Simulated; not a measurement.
# Rh2O6Sr2, PBE +U: a self-consistent calculation at fixed positions

Program: an electronic-structure code (development build), plane waves with its own PAW datasets. The cell is a known structure type with other elements put in, at an estimated volume. It was generated, and needn't be a real material.

## Input

Lengths are in Å, energies in eV and positions fractional. Keys for the starting density, mixing and convergence are left out.

```yaml
crystal:
  lattice:
    - [0.0, 3.99050952, 3.99050952]
    - [3.99050952, 0.0, 3.99050952]
    - [3.99050952, 3.99050952, 0.0]
  atoms:
    - { symbol: Rh, position: [0.0, 0.0, 0.0], spin: 5.0 }
    - { symbol: Rh, position: [0.5, 0.5, 0.5], spin: 5.0 }
    - { symbol: O, position: [0.75, 0.25, 0.25] }
    - { symbol: O, position: [0.25, 0.75, 0.75] }
    - { symbol: O, position: [0.25, 0.75, 0.25] }
    - { symbol: O, position: [0.75, 0.25, 0.75] }
    - { symbol: O, position: [0.25, 0.25, 0.75] }
    - { symbol: O, position: [0.75, 0.75, 0.25] }
    - { symbol: Sr, position: [0.25, 0.25, 0.25] }
    - { symbol: Sr, position: [0.75, 0.75, 0.75] }
kpoints:
  mp_grid: { grid: [4, 4, 4], shift: [0.0, 0.0, 0.0] }
magnetization:
  spin_polarized: true
scf:
  occupations: { method: fermi_dirac, width: 0.0296 }
hamiltonian:
  pseudopotentials: { kind: paw }
  xc: pbe
  hubbard:
    projectors: all-electron-ortho-atomic
    sites: [{ species: Rh, l: d, u_eff: 1.46 }]
basis:
  ecutwfc: 420
```

## Result

- Free energy: -23297.1189 eV per cell, -2329.7119 eV per atom (its zero depends on the PAW datasets)
- Energy extrapolated to zero smearing: -23297.1083 eV per cell
- Valence electrons: 90
- k-points at the start of the run: 8
- Spin: collinear
- Total spin moment of the cell: about 2.3 μB

Electrons near each atom are the smooth valence density's integral over a sphere (radii in Å: Rh 1.40, O 0.95, Sr 1.40). The spheres may overlap, only waves up to 11 Å⁻¹ are summed, and the values aren't ionic charges. The spin moments are the program's own, from other spheres that don't overlap.

| Atom | Electrons | Spin moment, μB |
|---|---|---|
| Rh 1 | 16.77 | 0.55 |
| Rh 2 | 16.77 | 0.55 |
| O 3 | 5.66 | 0.14 |
| O 4 | 5.66 | 0.14 |
| O 5 | 5.66 | 0.14 |
| O 6 | 5.66 | 0.14 |
| O 7 | 5.66 | 0.14 |
| O 8 | 5.66 | 0.14 |
| Sr 9 | 8.00 | 0.01 |
| Sr 10 | 8.00 | 0.01 |

Long-wave Fourier components of the smooth valence density, as the integral over the cell of the density times exp(-iG·r), in electrons:

| h k l | d, Å | Re | Im |
|---|---|---|---|
| 1 1 0 | 3.990 | 23.3 | 0.00 |
| 0 1 1 | 3.990 | 23.3 | 0.00 |
| 1 0 1 | 3.990 | 23.3 | 0.00 |
| 1 -1 0 | 2.822 | 19.8 | 0.00 |
| 0 1 -1 | 2.822 | 19.8 | 0.00 |
| 1 0 -1 | 2.822 | 19.8 | 0.00 |
| 1 2 1 | 2.822 | 19.8 | 0.00 |
| 2 1 1 | 2.822 | 19.8 | 0.00 |
| 1 1 2 | 2.822 | 19.8 | 0.00 |
| 0 2 0 | 2.304 | -11.6 | 0.00 |
| 2 0 0 | 2.304 | -11.6 | 0.00 |
| 2 2 2 | 2.304 | -11.6 | 0.00 |
| 0 0 2 | 2.304 | -11.6 | 0.00 |
| 2 2 0 | 1.995 | 35.6 | 0.00 |

This state isn't known to be the ground state.
